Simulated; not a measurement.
# GaMn3As, PBEsol: a self-consistent calculation at fixed positions

Program: an electronic-structure code (development build), plane waves with its own PAW datasets. The cell is a known structure type with other elements put in, at an estimated volume. It was generated, and needn't be a real material.

## Input

Lengths are in Å, energies in eV and positions fractional. Keys for the starting density, mixing and convergence are left out.

```yaml
crystal:
  lattice:
    - [4.187557, 0.0, 0.0]
    - [0.0, 4.187557, 0.0]
    - [0.0, 0.0, 4.187557]
  atoms:
    - { symbol: Ga, position: [0.0, 0.0, 0.0] }
    - { symbol: Mn, position: [0.0, 0.5, 0.5] }
    - { symbol: Mn, position: [0.5, 0.0, 0.5] }
    - { symbol: Mn, position: [0.5, 0.5, 0.0] }
    - { symbol: As, position: [0.5, 0.5, 0.5] }
kpoints:
  mp_grid: { grid: [4, 4, 4], shift: [0.0, 0.0, 0.0] }
magnetization:
  spin_polarized: false
scf:
  occupations: { method: fermi_dirac }
  lower_state_search: "off"
hamiltonian:
  pseudopotentials: { kind: paw }
  xc: pbesol
basis:
  ecutwfc: 420
```

## Result

- Free energy: -20157.7762 eV per cell, -4031.5552 eV per atom (its zero depends on the PAW datasets)
- Energy extrapolated to zero smearing: -20157.6191 eV per cell
- Valence electrons: 73
- k-points at the start of the run: 10
- Spin: not polarised

Electrons near each atom are the smooth valence density's integral over a sphere (radii in Å: Ga 1.40, Mn 1.40, As 1.40). The spheres may overlap, only waves up to 11 Å⁻¹ are summed, and the values aren't ionic charges.

| Atom | Electrons |
|---|---|
| Ga 1 | 11.74 |
| Mn 2 | 15.01 |
| Mn 3 | 15.01 |
| Mn 4 | 15.01 |
| As 5 | 16.05 |

Long-wave Fourier components of the smooth valence density, as its integral over the cell times exp(-iG·r), in electrons:

| h k l | d, Å | Re | Im |
|---|---|---|---|
| 0 0 1 | 4.188 | -13.7 | 0.00 |
| 0 1 0 | 4.188 | -13.7 | 0.00 |
| 1 0 0 | 4.188 | -13.7 | 0.00 |
| 0 1 1 | 2.961 | 8.65 | 0.00 |
| 0 1 -1 | 2.961 | 8.65 | 0.00 |
| 1 0 1 | 2.961 | 8.65 | 0.00 |
| 1 0 -1 | 2.961 | 8.65 | 0.00 |
| 1 1 0 | 2.961 | 8.65 | 0.00 |
| 1 -1 0 | 2.961 | 8.65 | 0.00 |
| 1 1 1 | 2.418 | 26.0 | 0.00 |
| 1 1 -1 | 2.418 | 26.0 | 0.00 |
| 1 -1 1 | 2.418 | 26.0 | 0.00 |
| 1 -1 -1 | 2.418 | 26.0 | 0.00 |
| 0 0 2 | 2.094 | 38.2 | 0.00 |

This state isn't known to be the ground state.
